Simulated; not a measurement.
# Te2C4N4, a composed functional: a self-consistent calculation at fixed positions

Program: an electronic-structure code (development build), plane waves with its own PAW datasets. The cell is a known structure type with other elements put in, then strained and with its atoms displaced. It was generated, and needn't be a real material.

## Input

Lengths are in Å, energies in eV and positions fractional. Keys for the starting density, mixing and convergence are left out.

```yaml
crystal:
  lattice:
    - [6.673676, 0.011001, 0.011848]
    - [0.011001, 6.650764, -0.000229]
    - [0.011848, -0.000229, 6.66819]
  atoms:
    - { symbol: Te, position: [0.494223, 0.506516, 0.494766] }
    - { symbol: C, position: [0.186953, 0.194615, 0.189031] }
    - { symbol: C, position: [0.181288, 0.817072, 0.79972] }
    - { symbol: C, position: [0.820505, 0.804894, 0.192048] }
    - { symbol: C, position: [0.810327, 0.184331, 0.811926] }
    - { symbol: Te, position: [0.996359, 0.003356, 0.983229] }
    - { symbol: "N", position: [0.293382, 0.29393, 0.288615] }
    - { symbol: "N", position: [0.292415, 0.701164, 0.701522] }
    - { symbol: "N", position: [0.69749, 0.705356, 0.291191] }
    - { symbol: "N", position: [0.691404, 0.298729, 0.695694] }
kpoints:
  mp_grid: { grid: [3, 3, 3], shift: [0.0, 0.0, 0.0] }
magnetization:
  spin_polarized: false
scf:
  occupations: { method: fermi_dirac }
  lower_state_search: "off"
hamiltonian:
  pseudopotentials: { kind: paw }
  xc: { exchange: slater, correlation: none }
basis:
  ecutwfc: 420
```

## Result

- Free energy: -15737.9217 eV per cell, -1573.7922 eV per atom (its zero depends on the PAW datasets)
- Energy extrapolated to zero smearing: -15737.8076 eV per cell
- Valence electrons: 68
- k-points at the start of the run: 14
- Spin: not polarised

Electrons near each atom are the smooth valence density's integral over a sphere (radii in Å: Te 1.40, C 1.06, N 1.02). The spheres may overlap, only waves up to 11 Å⁻¹ are summed, and the values aren't ionic charges.

| Atom | Electrons |
|---|---|
| Te 1 | 13.78 |
| C 2 | 4.47 |
| C 3 | 4.25 |
| C 4 | 4.23 |
| C 5 | 3.99 |
| Te 6 | 14.21 |
| N 7 | 5.19 |
| N 8 | 5.02 |
| N 9 | 5.04 |
| N 10 | 4.82 |

Long-wave Fourier components of the smooth valence density, as its integral over the cell times exp(-iG·r), in electrons:

| h k l | d, Å | Re | Im |
|---|---|---|---|
| 1 0 0 | 6.674 | 0.03 | -0.35 |
| 0 0 1 | 6.668 | -0.34 | 0.92 |
| 0 1 0 | 6.651 | -0.09 | 0.23 |
| 1 0 1 | 4.725 | 27.7 | 2.31 |
| 1 1 0 | 4.719 | 27.6 | 0.41 |
| 0 1 -1 | 4.709 | 27.5 | -2.88 |
| 0 1 1 | 4.709 | 27.4 | 0.98 |
| 1 0 -1 | 4.709 | 27.7 | -0.83 |
| 1 -1 0 | 4.703 | 28.0 | 1.08 |
| 1 1 1 | 3.856 | -0.97 | 23.4 |
| 1 -1 1 | 3.848 | 1.33 | -21.5 |
| 1 1 -1 | 3.847 | 0.16 | -23.3 |
| 1 -1 -1 | 3.839 | 0.37 | 21.1 |
| 2 0 0 | 3.337 | 1.98 | 0.25 |

This state isn't known to be the ground state.
